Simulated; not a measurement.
# Bi2O4ClEu, PBE: a self-consistent calculation at fixed positions

Program: an electronic-structure code (development build), plane waves with its own PAW datasets. The cell matches entry 1526491 of the Crystallography Open Database, at 1.013 times its volume per atom.

## Input

Lengths are in Å, energies in eV and positions fractional. Keys for the starting density, mixing and convergence are left out.

```yaml
crystal:
  lattice:
    - [3.897984, 0.0, 0.0]
    - [0.0, 3.897984, 0.0]
    - [0.0, 0.0, 8.972556]
  atoms:
    - { symbol: Bi, position: [0.5, 0.5, 0.7172] }
    - { symbol: Bi, position: [0.5, 0.5, 0.2828] }
    - { symbol: O, position: [0.5, 0.0, 0.842] }
    - { symbol: O, position: [0.0, 0.5, 0.842] }
    - { symbol: O, position: [0.5, 0.0, 0.158] }
    - { symbol: O, position: [0.0, 0.5, 0.158] }
    - { symbol: Cl, position: [0.0, 0.0, 0.5] }
    - { symbol: Eu, position: [0.0, 0.0, 0.0] }
kpoints:
  mp_grid: { grid: [5, 5, 2], shift: [0.0, 0.0, 0.5] }
magnetization:
  spin_polarized: false
scf:
  occupations: { method: fermi_dirac }
  lower_state_search: "off"
hamiltonian:
  pseudopotentials: { kind: paw }
  xc: pbe
basis:
  ecutwfc: 420
```

## Result

- Free energy: -36907.6386 eV per cell, -4613.4548 eV per atom (its zero depends on the PAW datasets)
- Energy extrapolated to zero smearing: -36907.2863 eV per cell
- Valence electrons: 78
- k-points at the start of the run: 6
- Spin: not polarised

Electrons near each atom are the smooth valence density's integral over a sphere (radii in Å: Bi 1.40, O 0.95, Cl 1.28, Eu 1.40). The spheres may overlap, only waves up to 11 Å⁻¹ are summed, and the values aren't ionic charges.

| Atom | Electrons |
|---|---|
| Bi 1 | 12.71 |
| Bi 2 | 12.71 |
| O 3 | 5.68 |
| O 4 | 5.68 |
| O 5 | 5.68 |
| O 6 | 5.68 |
| Cl 7 | 6.18 |
| Eu 8 | 14.77 |

Long-wave Fourier components of the smooth valence density, as its integral over the cell times exp(-iG·r), in electrons:

| h k l | d, Å | Re | Im |
|---|---|---|---|
| 0 0 1 | 8.973 | 16.3 | 0.00 |
| 0 0 2 | 4.486 | -10.4 | 0.00 |
| 0 1 0 | 3.898 | -3.10 | 0.00 |
| 1 0 0 | 3.898 | -3.10 | 0.00 |
| 0 1 1 | 3.575 | 10.6 | 0.00 |
| 0 1 -1 | 3.575 | 10.6 | 0.00 |
| 1 0 1 | 3.575 | 10.6 | 0.00 |
| 1 0 -1 | 3.575 | 10.6 | 0.00 |
| 0 0 3 | 2.991 | -2.67 | 0.00 |
| 0 1 2 | 2.942 | 26.9 | 0.00 |
| 0 1 -2 | 2.942 | 26.9 | 0.00 |
| 1 0 2 | 2.942 | 26.9 | 0.00 |
| 1 0 -2 | 2.942 | 26.9 | 0.00 |
| 1 1 0 | 2.756 | 9.17 | 0.00 |

This state isn't known to be the ground state.
